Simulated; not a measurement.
# O8P2Y2, r2SCAN: a self-consistent calculation at fixed positions

Program: an electronic-structure code (development build), plane waves with its own PAW datasets. The cell is a known structure type with other elements put in, at an estimated volume. It was generated, and needn't be a real material.

## Input

Lengths are in Å, energies in eV and positions fractional. Keys for the starting density, mixing and convergence are left out.

```yaml
crystal:
  lattice:
    - [-3.451103, 3.451103, 3.080243]
    - [3.451103, -3.451103, 3.080243]
    - [3.451103, 3.451103, -3.080243]
  atoms:
    - { symbol: O, position: [0.508, 0.327, 0.181] }
    - { symbol: O, position: [0.077, 0.396, 0.319] }
    - { symbol: O, position: [0.146, 0.327, 0.819] }
    - { symbol: O, position: [0.077, 0.758, 0.681] }
    - { symbol: O, position: [0.242, 0.923, 0.319] }
    - { symbol: O, position: [0.673, 0.492, 0.819] }
    - { symbol: O, position: [0.604, 0.923, 0.681] }
    - { symbol: O, position: [0.673, 0.854, 0.181] }
    - { symbol: P, position: [0.5, 0.5, 0.0] }
    - { symbol: P, position: [0.25, 0.75, 0.5] }
    - { symbol: "Y", position: [0.0, 0.0, 0.0] }
    - { symbol: "Y", position: [0.75, 0.25, 0.5] }
kpoints:
  mp_grid: { grid: [4, 4, 4], shift: [0.5, 0.5, 0.5] }
magnetization:
  spin_polarized: false
scf:
  occupations: { method: fermi_dirac }
  lower_state_search: "off"
hamiltonian:
  pseudopotentials: { kind: paw }
  xc: r2scan
basis:
  ecutwfc: 500
```

## Result

- Free energy: -13803.4942 eV per cell, -1150.2912 eV per atom (its zero depends on the PAW datasets)
- Energy extrapolated to zero smearing: -13803.4942 eV per cell
- Valence electrons: 80
- k-points at the start of the run: 11
- Spin: not polarised

Electrons near each atom are the smooth valence density's integral over a sphere (radii in Å: O 0.95, P 1.39, Y 1.40). The spheres may overlap, only waves up to 11 Å⁻¹ are summed, and the values aren't ionic charges.

| Atom | Electrons |
|---|---|
| O 1 | 5.86 |
| O 2 | 5.86 |
| O 3 | 5.86 |
| O 4 | 5.86 |
| O 5 | 5.86 |
| O 6 | 5.86 |
| O 7 | 5.86 |
| O 8 | 5.86 |
| P 9 | 7.79 |
| P 10 | 7.79 |
| Y 11 | 8.97 |
| Y 12 | 8.97 |

Long-wave Fourier components of the smooth valence density, as its integral over the cell times exp(-iG·r), in electrons:

| h k l | d, Å | Re | Im |
|---|---|---|---|
| 1 0 0 | 4.596 | 3.08 | 3.08 |
| 0 1 0 | 4.596 | 3.08 | -3.08 |
| 0 1 -1 | 4.596 | 3.08 | 3.08 |
| 1 0 -1 | 4.596 | 3.08 | -3.08 |
| 1 -1 1 | 3.451 | 22.7 | 0.00 |
| 1 -1 -1 | 3.451 | 22.7 | 0.00 |
| 0 1 -2 | 2.760 | -3.55 | 3.55 |
| 1 0 1 | 2.760 | -3.55 | 3.55 |
| 0 1 1 | 2.760 | -3.55 | -3.55 |
| 1 0 -2 | 2.760 | -3.55 | -3.55 |
| 1 -2 0 | 2.760 | -3.55 | 3.55 |
| 1 -2 1 | 2.760 | -3.55 | -3.55 |
| 2 -1 0 | 2.760 | -3.55 | 3.55 |
| 2 -1 -1 | 2.760 | -3.55 | -3.55 |

This state isn't known to be the ground state.
